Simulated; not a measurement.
# As4Na2In2K4, PBE: a self-consistent calculation at fixed positions

Program: an electronic-structure code (development build), plane waves with its own PAW datasets. The cell is a crystal's, with a point defect. It was generated, and needn't be a real material.

## Input

Lengths are in Å, energies in eV and positions fractional. Keys for the starting density, mixing and convergence are left out.

```yaml
crystal:
  lattice:
    - [0.062837, -0.056901, 6.899003]
    - [6.854564, 0.03367, 0.062726]
    - [3.433875, 7.957162, -3.482263]
  atoms:
    - { symbol: As, position: [0.253772, 0.996541, 5.4e-05] }
    - { symbol: Na, position: [0.750126, 0.000153, 0.998221] }
    - { symbol: As, position: [0.595919, 0.619126, 0.197063] }
    - { symbol: Na, position: [0.393706, 0.386278, 0.795447] }
    - { symbol: As, position: [0.895398, 0.81726, 0.797683] }
    - { symbol: As, position: [0.098966, 0.183083, 0.200616] }
    - { symbol: In, position: [0.750516, 0.503733, 0.993061] }
    - { symbol: In, position: [0.252027, 0.494706, 0.001814] }
    - { symbol: K, position: [0.825106, 0.408732, 0.646797] }
    - { symbol: K, position: [0.180782, 0.581902, 0.354149] }
    - { symbol: K, position: [0.674455, 0.064888, 0.354158] }
    - { symbol: K, position: [0.322102, 0.926899, 0.653463] }
kpoints:
  mp_grid: { grid: [3, 3, 3], shift: [0.0, 0.5, 0.5] }
magnetization:
  spin_polarized: false
scf:
  occupations: { method: fermi_dirac }
  lower_state_search: "off"
hamiltonian:
  pseudopotentials: { kind: paw }
  xc: pbe
basis:
  ecutwfc: 420
```

## Result

- Free energy: -39746.3329 eV per cell, -3312.1944 eV per atom (its zero depends on the PAW datasets)
- Energy extrapolated to zero smearing: -39746.2525 eV per cell
- Valence electrons: 140
- k-points at the start of the run: 14
- Spin: not polarised

Electrons near each atom are the smooth valence density's integral over a sphere (radii in Å: As 1.40, Na 1.40, In 1.40, K 1.40). The spheres may overlap, only waves up to 11 Å⁻¹ are summed, and the values aren't ionic charges.

| Atom | Electrons |
|---|---|
| As 1 | 13.71 |
| Na 2 | 8.28 |
| As 3 | 13.90 |
| Na 4 | 8.44 |
| As 5 | 13.90 |
| As 6 | 13.91 |
| In 7 | 11.49 |
| In 8 | 11.46 |
| K 9 | 7.84 |
| K 10 | 7.83 |
| K 11 | 7.83 |
| K 12 | 7.84 |

Long-wave Fourier components of the smooth valence density, as the integral over the cell of the density times exp(-iG·r), in electrons:

| h k l | d, Å | Re | Im |
|---|---|---|---|
| 0 0 1 | 7.911 | 42.6 | -4.48 |
| 1 0 -1 | 6.361 | 4.59 | -8.88 |
| 0 1 1 | 6.312 | -11.5 | 5.15 |
| 1 0 0 | 6.285 | 3.61 | -2.48 |
| 0 1 0 | 6.266 | -4.92 | 3.98 |
| 1 1 0 | 4.907 | -0.96 | -9.95 |
| 1 -1 -1 | 4.817 | -0.84 | -0.07 |
| 1 0 -2 | 4.223 | -0.87 | -8.12 |
| 0 1 2 | 4.200 | -2.70 | -0.78 |
| 1 1 -1 | 4.178 | 18.6 | -5.63 |
| 1 1 1 | 4.161 | -21.0 | -7.74 |
| 0 1 -1 | 4.160 | 6.30 | -1.48 |
| 1 0 1 | 4.157 | -2.94 | 0.02 |
| 1 -1 -2 | 4.149 | -21.6 | -2.62 |

This state isn't known to be the ground state.
